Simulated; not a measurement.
# Se8Pt5Tl, a composed functional: a self-consistent calculation at fixed positions

Program: an electronic-structure code (development build), plane waves with its own PAW datasets. The cell is a slab in vacuum. It was generated, and needn't be a real material.

## Input

Lengths are in Å, energies in eV and positions fractional. Keys for the starting density, mixing and convergence are left out.

```yaml
crystal:
  lattice:
    - [3.579106, 0.0, 0.0]
    - [-1.802666, -9.325895, 0.0]
    - [0.0, 0.0, 24.23416023]
  atoms:
    - { symbol: Se, position: [0.973306, 0.009576, 0.58953498] }
    - { symbol: Se, position: [0.070264, 0.223585, 0.48375592] }
    - { symbol: Pt, position: [0.903358, 0.79186, 0.64925544] }
    - { symbol: Pt, position: [0.19056, 0.47242, 0.41427041] }
    - { symbol: Se, position: [0.669705, 0.356799, 0.35074457] }
    - { symbol: Se, position: [0.371809, 0.693854, 0.35543415] }
    - { symbol: Pt, position: [0.20324, 0.452218, 0.53865574] }
    - { symbol: Pt, position: [0.949443, 0.840409, 0.52351913] }
    - { symbol: Se, position: [0.757608, 0.377006, 0.59396165] }
    - { symbol: Se, position: [0.471171, 0.920221, 0.46312885] }
    - { symbol: Se, position: [0.334703, 0.706111, 0.5877148] }
    - { symbol: Se, position: [0.808257, 0.598348, 0.48090997] }
    - { symbol: Pt, position: [0.526939, 0.142899, 0.53889681] }
    - { symbol: Tl, position: [0.045287, 0.043148, 0.3567641] }
kpoints:
  mp_grid: { grid: [5, 2, 1], shift: [0.0, 0.0, 0.0] }
magnetization:
  spin_polarized: false
scf:
  occupations: { method: fermi_dirac, width: 0.0242 }
  lower_state_search: "off"
hamiltonian:
  pseudopotentials: { kind: paw }
  xc: { exchange: { rpw86: 0.24, rpbe: 0.76 }, correlation: vwn5 }
efield:
  axis: 3
  dipole_correction: true
basis:
  ecutwfc: 420
```

## Result

- Free energy: -118954.0141 eV per cell, -8496.7153 eV per atom (its zero depends on the PAW datasets)
- Energy extrapolated to zero smearing: -118954.0025 eV per cell
- Valence electrons: 231
- k-points at the start of the run: 6
- Spin: not polarised

Electrons near each atom are the smooth valence density's integral over a sphere (radii in Å: Se 1.40, Pt 1.40, Tl 1.40). The spheres may overlap, only waves up to 11 Å⁻¹ are summed, and the values aren't ionic charges.

| Atom | Electrons |
|---|---|
| Se 1 | 15.49 |
| Se 2 | 15.39 |
| Pt 3 | 16.95 |
| Pt 4 | 16.93 |
| Se 5 | 14.90 |
| Se 6 | 14.79 |
| Pt 7 | 17.44 |
| Pt 8 | 17.41 |
| Se 9 | 15.53 |
| Se 10 | 15.17 |
| Se 11 | 15.22 |
| Se 12 | 15.19 |
| Pt 13 | 17.32 |
| Tl 14 | 11.15 |

Long-wave Fourier components of the smooth valence density, as its integral over the cell times exp(-iG·r), in electrons:

| h k l | d, Å | Re | Im |
|---|---|---|---|
| 0 0 1 | 24.234 | -192 | -0.47 |
| 0 0 2 | 12.117 | 103 | -9.07 |
| 0 1 0 | 9.326 | -8.54 | 12.9 |
| 0 1 1 | 8.704 | -6.74 | 5.88 |
| 0 1 -1 | 8.704 | 19.5 | -20.1 |
| 0 0 3 | 8.078 | -18.6 | 27.3 |
| 0 1 2 | 7.390 | 13.1 | -23.2 |
| 0 1 -2 | 7.390 | -14.8 | 12.7 |
| 0 1 3 | 6.106 | -7.29 | 26.4 |
| 0 1 -3 | 6.106 | -4.53 | 0.57 |
| 0 0 4 | 6.059 | -18.3 | -41.4 |
| 0 1 4 | 5.081 | -2.81 | -13.8 |
| 0 1 -4 | 5.081 | 25.1 | -8.13 |
| 0 0 5 | 4.847 | 7.58 | 38.2 |

This state isn't known to be the ground state.
